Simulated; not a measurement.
# Er2S2, r2SCAN with spin-orbit coupling: a self-consistent calculation at fixed positions

Program: an electronic-structure code (development build), plane waves with its own PAW datasets. The cell is strained, with displaced atoms. It was generated, and needn't be a real material.

## Input

Lengths are in Å, energies in eV and positions fractional. Keys for the starting density, mixing and convergence are left out.

```yaml
crystal:
  lattice:
    - [-2.701034, 0.016929, 2.668848]
    - [2.785204, -0.006649, 2.753018]
    - [-0.023578, 5.454651, 0.01028]
  atoms:
    - { symbol: Er, position: [0.975724, 0.031656, 0.980364], spin: 3, spin_axis: [-0.00432, 0.99999, 0.00188] }
    - { symbol: Er, position: [0.506942, 0.502868, 0.523212], spin: -3, spin_axis: [-0.00432, 0.99999, 0.00188] }
    - { symbol: S, position: [0.986762, 0.029166, 0.522798] }
    - { symbol: S, position: [0.478365, 0.485514, 0.013973] }
kpoints:
  mp_grid: { grid: [5, 5, 4], shift: [0.5, 0.5, 0.0] }
magnetization:
  noncollinear: true
  spin_orbit: true
scf:
  occupations: { method: fermi_dirac }
hamiltonian:
  pseudopotentials: { kind: paw_fr }
  xc: r2scan
basis:
  ecutwfc: 500
```

## Result

- Free energy: -25975.1021 eV per cell, -6493.7755 eV per atom (its zero depends on the PAW datasets)
- Energy extrapolated to zero smearing: -25975.0172 eV per cell
- Valence electrons: 56
- k-points at the start of the run: 100
- Spin: spinor wavefunctions
- Total spin moment of the cell: about (0.0, 0.0, 0.0) μB

Electrons near each atom are the smooth valence density's integral over a sphere (radii in Å: Er 1.40, S 1.32). The spheres may overlap, only waves up to 11 Å⁻¹ are summed, and the values aren't ionic charges. The spin moments are the program's own, under a smooth weight round each atom that overlaps its neighbours', so an atom can show some of a neighbour's spin and they needn't add up to the total.

| Atom | Electrons | Spin moment (x, y, z), μB |
|---|---|---|
| Er 1 | 20.06 | -0.01, 2.60, 0.01 |
| Er 2 | 20.01 | 0.01, -2.60, -0.01 |
| S 3 | 5.63 | 0.00, 0.00, 0.00 |
| S 4 | 5.60 | 0.00, 0.00, 0.00 |

Long-wave Fourier components of the smooth valence density, as the integral over the cell of the density times exp(-iG·r), in electrons:

| h k l | d, Å | Re | Im |
|---|---|---|---|
| 0 0 1 | 5.455 | 0.09 | 5.36 |
| 0 1 0 | 3.916 | -0.37 | -4.09 |
| 1 0 0 | 3.797 | -0.15 | 3.05 |
| 0 1 -1 | 3.186 | 23.2 | -3.28 |
| 0 1 1 | 3.176 | 24.0 | -2.63 |
| 1 0 1 | 3.129 | 23.1 | 1.29 |
| 1 0 -1 | 3.103 | 23.9 | 0.65 |
| 1 -1 0 | 2.742 | 30.8 | 5.03 |
| 0 0 2 | 2.727 | 30.4 | -1.60 |
| 1 1 0 | 2.710 | 31.2 | -1.18 |
| 1 -1 1 | 2.458 | -1.18 | 7.56 |
| 1 -1 -1 | 2.441 | -0.10 | 0.81 |
| 1 1 1 | 2.431 | 0.26 | 4.17 |
| 1 1 -1 | 2.423 | -0.22 | -2.70 |

A later search on this cell and these settings reached a lower state, so the state above isn't the ground state. An open f shell has many self-consistent states, and a run often ends in a higher one.
